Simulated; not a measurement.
# PbTiO3, HSE06: a self-consistent calculation at fixed positions

Program: an electronic-structure code (development build), plane waves with its own PAW datasets. The cell is a known structure type with other elements put in, at an estimated volume. It was generated, and needn't be a real material.

## Input

Lengths are in Å, energies in eV and positions fractional. Keys for the starting density, mixing and convergence are left out.

```yaml
crystal:
  lattice:
    - [-3.90753823, 0.0, 0.0]
    - [0.0, -2.77591984, 2.78228462]
    - [0.0, 2.77591984, 2.78228462]
  atoms:
    - { symbol: Pb, position: [0.0, 0.0, 0.0], spin: 0.0 }
    - { symbol: Ti, position: [0.5, 0.51, 0.51], spin: 1.0 }
    - { symbol: O, position: [0.0, 0.49, 0.49], spin: 0.0 }
    - { symbol: O, position: [0.5, 0.984, 0.49], spin: 0.0 }
    - { symbol: O, position: [0.5, 0.49, 0.984], spin: 0.0 }
kpoints:
  mp_grid: { grid: [3, 3, 3], shift: [0, 0, 0] }
magnetization:
  spin_polarized: true
scf:
  occupations: { method: fermi_dirac, width: 0.0227 }
hamiltonian:
  pseudopotentials: { kind: paw }
  xc: hse06
basis:
  ecutwfc: 420
```

## Result

The hybrid ran on the mesh above. Its free energy and density were then corrected to a 5×5×5 mesh, by adding the change that a PBE run showed between the two meshes.

- Free energy: -16114.7758 eV per cell, -3222.9552 eV per atom (its zero depends on the PAW datasets)
- Valence electrons: 44
- k-points at the start of the run: 8
- Spin: collinear, with every site's spin moment under 0.01 μB

Electrons near each atom are the smooth valence density's integral over a sphere (radii in Å: Pb 1.40, Ti 1.40, O 0.95). The spheres may overlap, only waves up to 11 Å⁻¹ are summed, and the values aren't ionic charges.

| Atom | Electrons |
|---|---|
| Pb 1 | 11.76 |
| Ti 2 | 12.00 |
| O 3 | 5.75 |
| O 4 | 5.76 |
| O 5 | 5.76 |

Long-wave Fourier components of the smooth valence density, as the integral over the cell of the density times exp(-iG·r), in electrons:

| h k l | d, Å | Re | Im |
|---|---|---|---|
| 0 0 1 | 3.930 | -4.32 | 0.43 |
| 0 1 0 | 3.930 | -4.32 | 0.43 |
| 1 0 0 | 3.908 | -4.32 | 0.00 |
| 0 1 1 | 2.782 | 9.27 | -1.73 |
| 0 1 -1 | 2.776 | 9.22 | 0.00 |
| 1 0 1 | 2.771 | 9.20 | -0.86 |
| 1 0 -1 | 2.771 | 9.20 | 0.86 |
| 1 1 0 | 2.771 | 9.20 | -0.86 |
| 1 -1 0 | 2.771 | 9.20 | 0.86 |
| 1 1 1 | 2.267 | 10.4 | 2.34 |
| 1 -1 -1 | 2.267 | 10.4 | -2.34 |
| 1 1 -1 | 2.263 | 10.5 | 0.00 |
| 1 -1 1 | 2.263 | 10.5 | 0.00 |
| 0 0 2 | 1.965 | 17.6 | 0.79 |

This state isn't known to be the ground state. A hybrid can settle in a wrong state on a partly filled d or f shell, so these values are doubtful.
